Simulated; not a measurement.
# Cs2MoCl6, r2SCAN: a self-consistent calculation at fixed positions

Program: an electronic-structure code (development build), plane waves with its own PAW datasets. The cell is strained, with displaced atoms. It was generated, and needn't be a real material.

## Input

Lengths are in Å, energies in eV and positions fractional. Keys for the starting density, mixing and convergence are left out.

```yaml
crystal:
  lattice:
    - [-0.189058, 5.269389, 5.172946]
    - [4.811904, -0.109208, 5.093096]
    - [4.66449, 5.042126, 0.038206]
  atoms:
    - { symbol: Cs, position: [0.262387, 0.172372, 0.263321] }
    - { symbol: Cs, position: [0.731188, 0.76505, 0.721298] }
    - { symbol: Mo, position: [0.981235, 0.999405, 0.028776] }
    - { symbol: Cl, position: [0.220306, 0.795954, 0.276425] }
    - { symbol: Cl, position: [0.256273, 0.727319, 0.797454] }
    - { symbol: Cl, position: [0.755114, 0.223101, 0.791755] }
    - { symbol: Cl, position: [0.793977, 0.21106, 0.225817] }
    - { symbol: Cl, position: [0.229086, 0.211, 0.783408] }
    - { symbol: Cl, position: [0.812261, 0.758481, 0.206184] }
kpoints:
  mp_grid: { grid: [3, 3, 3], shift: [0.0, 0.5, 0.5] }
magnetization:
  spin_polarized: false
scf:
  occupations: { method: cold, width: 0.0227 }
  lower_state_search: "off"
hamiltonian:
  pseudopotentials: { kind: paw }
  xc: r2scan
basis:
  ecutwfc: 500
```

## Result

- Free energy: -22852.6552 eV per cell, -2539.1839 eV per atom (its zero depends on the PAW datasets)
- Energy extrapolated to zero smearing: -22852.6544 eV per cell
- Valence electrons: 74
- k-points at the start of the run: 14
- Spin: not polarised

Electrons near each atom are the smooth valence density's integral over a sphere (radii in Å: Cs 1.40, Mo 1.40, Cl 1.28). The spheres may overlap, only waves up to 11 Å⁻¹ are summed, and the values aren't ionic charges.

| Atom | Electrons |
|---|---|
| Cs 1 | 6.74 |
| Cs 2 | 6.70 |
| Mo 3 | 13.27 |
| Cl 4 | 6.29 |
| Cl 5 | 6.26 |
| Cl 6 | 6.26 |
| Cl 7 | 6.60 |
| Cl 8 | 6.30 |
| Cl 9 | 6.43 |

Long-wave Fourier components of the smooth valence density, as the integral over the cell of the density times exp(-iG·r), in electrons:

| h k l | d, Å | Re | Im |
|---|---|---|---|
| 1 0 0 | 6.014 | 16.0 | 0.51 |
| 0 1 0 | 5.894 | 20.2 | 0.98 |
| 1 1 1 | 5.716 | 13.7 | -0.71 |
| 0 0 1 | 5.665 | 15.5 | -2.15 |
| 1 0 1 | 5.200 | 10.2 | -3.61 |
| 1 1 0 | 5.113 | 11.6 | -0.20 |
| 0 1 1 | 4.825 | 10.4 | -7.38 |
| 2 1 1 | 3.688 | 8.90 | 3.30 |
| 1 -1 0 | 3.661 | 8.72 | -0.36 |
| 0 1 -1 | 3.606 | 8.01 | 3.19 |
| 1 0 -1 | 3.522 | 9.04 | 6.74 |
| 1 2 1 | 3.496 | 7.03 | -1.37 |
| 1 1 2 | 3.425 | 8.50 | 4.67 |
| 2 0 1 | 3.193 | 10.3 | 0.21 |

This state isn't known to be the ground state.
